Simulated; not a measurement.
# Li4Sn2Zn2, PBE: a self-consistent calculation at fixed positions

Program: an electronic-structure code (development build), plane waves with its own PAW datasets. The cell is strained, with displaced atoms. It was generated, and needn't be a real material.

## Input

Lengths are in Å, energies in eV and positions fractional. Keys for the starting density, mixing and convergence are left out.

```yaml
crystal:
  lattice:
    - [-3.30327, 6.613123, 3.282212]
    - [3.395094, -0.04167, 3.457376]
    - [3.362753, 3.340967, -0.009329]
  atoms:
    - { symbol: Li, position: [0.131583, 0.376839, 0.204046] }
    - { symbol: Li, position: [0.628005, 0.896051, 0.230962] }
    - { symbol: Li, position: [0.373468, 0.111121, 0.735148] }
    - { symbol: Li, position: [0.878763, 0.622887, 0.720961] }
    - { symbol: Sn, position: [0.994402, 0.006216, 0.034747] }
    - { symbol: Sn, position: [0.514757, 0.522263, 0.989855] }
    - { symbol: Zn, position: [0.231847, 0.781659, 0.522654] }
    - { symbol: Zn, position: [0.73228, 0.257345, 0.517608] }
kpoints:
  mp_grid: { grid: [3, 4, 5], shift: [0.5, 0.0, 0.5] }
magnetization:
  spin_polarized: false
scf:
  occupations: { method: fermi_dirac }
  lower_state_search: "off"
hamiltonian:
  pseudopotentials: { kind: paw }
  xc: pbe
basis:
  ecutwfc: 420
```

## Result

- Free energy: -19506.9462 eV per cell, -2438.3683 eV per atom (its zero depends on the PAW datasets)
- Energy extrapolated to zero smearing: -19506.8953 eV per cell
- Valence electrons: 64
- k-points at the start of the run: 31
- Spin: not polarised

Electrons near each atom are the smooth valence density's integral over a sphere (radii in Å: Li 1.40, Sn 1.40, Zn 1.40). The spheres may overlap, only waves up to 11 Å⁻¹ are summed, and the values aren't ionic charges.

| Atom | Electrons |
|---|---|
| Li 1 | 2.71 |
| Li 2 | 2.70 |
| Li 3 | 2.70 |
| Li 4 | 2.75 |
| Sn 5 | 12.20 |
| Sn 6 | 12.20 |
| Zn 7 | 10.99 |
| Zn 8 | 10.99 |

Long-wave Fourier components of the smooth valence density, as its integral over the cell times exp(-iG·r), in electrons:

| h k l | d, Å | Re | Im |
|---|---|---|---|
| 1 0 0 | 7.636 | 0.10 | 1.52 |
| 0 1 0 | 4.163 | 1.86 | 0.78 |
| 0 1 1 | 4.071 | -2.40 | -1.91 |
| 1 0 1 | 4.059 | 0.31 | -1.84 |
| 1 -1 0 | 3.951 | 0.91 | -3.26 |
| 0 0 1 | 3.902 | 0.89 | 0.97 |
| 1 1 1 | 3.887 | 0.94 | -1.25 |
| 2 0 0 | 3.818 | 0.69 | -5.34 |
| 1 1 0 | 3.417 | 27.9 | -2.06 |
| 1 -1 -1 | 3.355 | 26.4 | 10.2 |
| 2 0 1 | 3.333 | 27.5 | -1.69 |
| 2 -1 0 | 3.091 | -1.07 | 0.62 |
| 1 0 -1 | 3.087 | -0.45 | 2.87 |
| 2 1 1 | 3.067 | 1.25 | 0.79 |

This state isn't known to be the ground state.
